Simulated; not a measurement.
# OsMg2Bi2, PBE0: a self-consistent calculation at fixed positions

Program: an electronic-structure code (development build), plane waves with its own PAW datasets. The cell is a known structure type with other elements put in, then strained and with its atoms displaced. It was generated, and needn't be a real material.

## Input

Lengths are in Å, energies in eV and positions fractional. Keys for the starting density, mixing and convergence are left out.

```yaml
crystal:
  lattice:
    - [4.607662, -0.088909, 0.069425]
    - [-2.380828, 4.171437, 0.095483]
    - [0.112454, 0.243512, 7.400077]
  atoms:
    - { symbol: Os, position: [0.011262, 0.00725, 0.998779] }
    - { symbol: Mg, position: [0.321669, 0.659046, 0.630514] }
    - { symbol: Mg, position: [0.658032, 0.32257, 0.365202] }
    - { symbol: Bi, position: [0.342624, 0.671083, 0.244353] }
    - { symbol: Bi, position: [0.679676, 0.34492, 0.741281] }
kpoints:
  mp_grid: { grid: [3, 3, 1], shift: [0, 0, 0] }
magnetization:
  spin_polarized: false
scf:
  occupations: { method: fermi_dirac }
hamiltonian:
  pseudopotentials: { kind: paw }
  xc: pbe0
basis:
  ecutwfc: 420
```

## Result

The hybrid ran on the mesh above. Its free energy and density were then corrected to a 5×5×3 mesh, by adding the change that a PBE run showed between the two meshes.

- Free energy: -40021.4859 eV per cell, -8004.2972 eV per atom (its zero depends on the PAW datasets)
- Valence electrons: 66
- k-points at the start of the run: 5
- Spin: not polarised

Electrons near each atom are the smooth valence density's integral over a sphere (radii in Å: Os 1.40, Mg 1.40, Bi 1.40). The spheres may overlap, only waves up to 11 Å⁻¹ are summed, and the values aren't ionic charges.

| Atom | Electrons |
|---|---|
| Os 1 | 14.22 |
| Mg 2 | 8.95 |
| Mg 3 | 8.91 |
| Bi 4 | 12.95 |
| Bi 5 | 12.99 |

Long-wave Fourier components of the smooth valence density, as its integral over the cell times exp(-iG·r), in electrons:

| h k l | d, Å | Re | Im |
|---|---|---|---|
| 0 0 1 | 7.386 | 1.92 | -0.05 |
| 0 1 0 | 4.118 | -7.02 | -0.43 |
| 1 -1 0 | 4.088 | -6.82 | -0.14 |
| 1 0 0 | 3.953 | -6.27 | -0.59 |
| 0 1 1 | 3.701 | 22.7 | -0.87 |
| 0 0 2 | 3.693 | -9.71 | -1.64 |
| 1 -1 -1 | 3.582 | 9.21 | 0.62 |
| 1 0 1 | 3.574 | 9.02 | 0.88 |
| 1 -1 1 | 3.571 | 22.7 | 0.13 |
| 0 1 -1 | 3.501 | 9.46 | 1.60 |
| 1 0 -1 | 3.403 | 21.0 | -2.84 |
| 0 1 2 | 2.843 | 28.4 | 1.12 |
| 1 0 2 | 2.781 | 4.54 | -1.35 |
| 1 -1 -2 | 2.746 | 4.54 | -0.90 |

This state isn't known to be the ground state.
